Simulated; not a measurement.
# Au4Te4Zn, PBE: a self-consistent calculation at fixed positions

Program: an electronic-structure code (development build), plane waves with its own PAW datasets. The cell is a crystal's, with a point defect. It was generated, and needn't be a real material.

## Input

Lengths are in Å, energies in eV and positions fractional. Keys for the starting density, mixing and convergence are left out.

```yaml
crystal:
  lattice:
    - [6.758732, 0.177116, 0.04937]
    - [0.164687, 6.218728, -0.074879]
    - [0.029213, -0.04765, 3.898919]
  atoms:
    - { symbol: Au, position: [0.169482, 0.005928, 0.2814] }
    - { symbol: Au, position: [0.802453, 0.991932, 0.780952] }
    - { symbol: Au, position: [0.710657, 0.492178, 0.73636] }
    - { symbol: Au, position: [0.32564, 0.498031, 0.267694] }
    - { symbol: Te, position: [0.538132, 0.221183, 0.294809] }
    - { symbol: Te, position: [0.388455, 0.782276, 0.739268] }
    - { symbol: Te, position: [0.07317, 0.270314, 0.704865] }
    - { symbol: Te, position: [0.905177, 0.738305, 0.204401] }
    - { symbol: Zn, position: [0.858355, 0.392934, 0.30841] }
kpoints:
  mp_grid: { grid: [3, 3, 5], shift: [0.5, 0.5, 0.0] }
magnetization:
  spin_polarized: false
scf:
  occupations: { method: fermi_dirac }
  lower_state_search: "off"
hamiltonian:
  pseudopotentials: { kind: paw }
  xc: pbe
basis:
  ecutwfc: 420
```

## Result

- Free energy: -83823.0877 eV per cell, -9313.6764 eV per atom (its zero depends on the PAW datasets)
- Energy extrapolated to zero smearing: -83823.0228 eV per cell
- Valence electrons: 152
- k-points at the start of the run: 23
- Spin: not polarised

Electrons near each atom are the smooth valence density's integral over a sphere (radii in Å: Au 1.40, Te 1.40, Zn 1.40). The spheres may overlap, only waves up to 11 Å⁻¹ are summed, and the values aren't ionic charges.

| Atom | Electrons |
|---|---|
| Au 1 | 18.33 |
| Au 2 | 18.20 |
| Au 3 | 18.53 |
| Au 4 | 18.39 |
| Te 5 | 14.68 |
| Te 6 | 14.29 |
| Te 7 | 14.65 |
| Te 8 | 14.66 |
| Zn 9 | 13.19 |

Long-wave Fourier components of the smooth valence density, as its integral over the cell times exp(-iG·r), in electrons:

| h k l | d, Å | Re | Im |
|---|---|---|---|
| 1 0 0 | 6.751 | 8.54 | 7.06 |
| 0 1 0 | 6.211 | -5.99 | -7.52 |
| 1 1 0 | 4.696 | 14.5 | -9.10 |
| 1 -1 0 | 4.455 | 9.13 | -5.12 |
| 0 0 1 | 3.898 | -10.1 | -8.37 |
| 1 0 1 | 3.399 | -19.8 | 2.83 |
| 2 0 0 | 3.376 | -16.7 | 16.9 |
| 1 0 -1 | 3.353 | 22.8 | 7.00 |
| 0 1 -1 | 3.339 | 10.5 | 3.85 |
| 0 1 1 | 3.265 | -1.44 | 16.1 |
| 0 2 0 | 3.105 | 13.3 | 11.7 |
| 2 1 0 | 3.034 | -21.5 | -19.4 |
| 1 1 -1 | 3.011 | -26.2 | 8.56 |
| 1 1 1 | 2.988 | 22.2 | 10.1 |

This state isn't known to be the ground state.
